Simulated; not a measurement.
# Ca4Al8, a composed functional: a self-consistent calculation at fixed positions

Program: an electronic-structure code (development build), plane waves with its own PAW datasets. The cell is strained, with displaced atoms. It was generated, and needn't be a real material.

## Input

Lengths are in Å, energies in eV and positions fractional. Keys for the starting density, mixing and convergence are left out.

```yaml
crystal:
  lattice:
    - [-4.16599, 0.048047, 4.130373]
    - [4.086783, 0.232138, 4.051166]
    - [0.184091, 8.244635, 0.280185]
  atoms:
    - { symbol: Ca, position: [0.008342, 0.237707, 0.127981] }
    - { symbol: Ca, position: [0.492834, 0.726436, 0.635816] }
    - { symbol: Ca, position: [0.99941, 0.739675, 0.868746] }
    - { symbol: Ca, position: [0.518602, 0.227494, 0.405022] }
    - { symbol: Al, position: [0.041682, 0.991043, 0.500347] }
    - { symbol: Al, position: [0.49925, 0.499599, 0.016213] }
    - { symbol: Al, position: [0.226887, 0.234065, 0.743592] }
    - { symbol: Al, position: [0.735475, 0.749747, 0.264121] }
    - { symbol: Al, position: [0.221153, 0.756762, 0.253272] }
    - { symbol: Al, position: [0.758703, 0.212268, 0.747826] }
    - { symbol: Al, position: [0.995404, 0.497026, 0.503222] }
    - { symbol: Al, position: [0.493947, 0.010027, 0.999603] }
kpoints:
  mp_grid: { grid: [3, 3, 3], shift: [0.5, 0.0, 0.5] }
magnetization:
  spin_polarized: false
scf:
  occupations: { method: fermi_dirac }
  lower_state_search: "off"
hamiltonian:
  pseudopotentials: { kind: paw }
  xc: { exchange: { rpw86: 0.72, rpbe: 0.28 }, correlation: lyp }
basis:
  ecutwfc: 420
```

## Result

- Free energy: -11707.6981 eV per cell, -975.6415 eV per atom (its zero depends on the PAW datasets)
- Energy extrapolated to zero smearing: -11707.5781 eV per cell
- Valence electrons: 64
- k-points at the start of the run: 14
- Spin: not polarised

Electrons near each atom are the smooth valence density's integral over a sphere (radii in Å: Ca 1.40, Al 1.40). The spheres may overlap, only waves up to 11 Å⁻¹ are summed, and the values aren't ionic charges.

| Atom | Electrons |
|---|---|
| Ca 1 | 8.47 |
| Ca 2 | 8.48 |
| Ca 3 | 8.48 |
| Ca 4 | 8.48 |
| Al 5 | 2.05 |
| Al 6 | 1.94 |
| Al 7 | 2.04 |
| Al 8 | 1.97 |
| Al 9 | 2.01 |
| Al 10 | 2.02 |
| Al 11 | 2.03 |
| Al 12 | 1.96 |

Long-wave Fourier components of the smooth valence density, as the integral over the cell of the density times exp(-iG·r), in electrons:

| h k l | d, Å | Re | Im |
|---|---|---|---|
| 0 0 1 | 8.224 | -1.45 | 1.68 |
| 1 0 0 | 5.866 | 0.60 | -0.33 |
| 0 1 0 | 5.740 | 0.81 | 0.00 |
| 0 1 1 | 4.895 | -14.5 | -0.69 |
| 1 0 1 | 4.814 | 15.6 | -1.51 |
| 1 0 -1 | 4.737 | 14.6 | 0.46 |
| 0 1 -1 | 4.539 | 14.1 | 2.49 |
| 1 -1 0 | 4.123 | -0.47 | -0.19 |
| 0 0 2 | 4.112 | 0.77 | -0.63 |
| 1 1 0 | 4.083 | 0.93 | -0.20 |
| 1 1 1 | 3.762 | -1.66 | -0.48 |
| 1 -1 -1 | 3.755 | 0.77 | 0.86 |
| 1 -1 1 | 3.620 | 1.74 | 1.69 |
| 1 1 -1 | 3.561 | 0.13 | -1.46 |

This state isn't known to be the ground state.
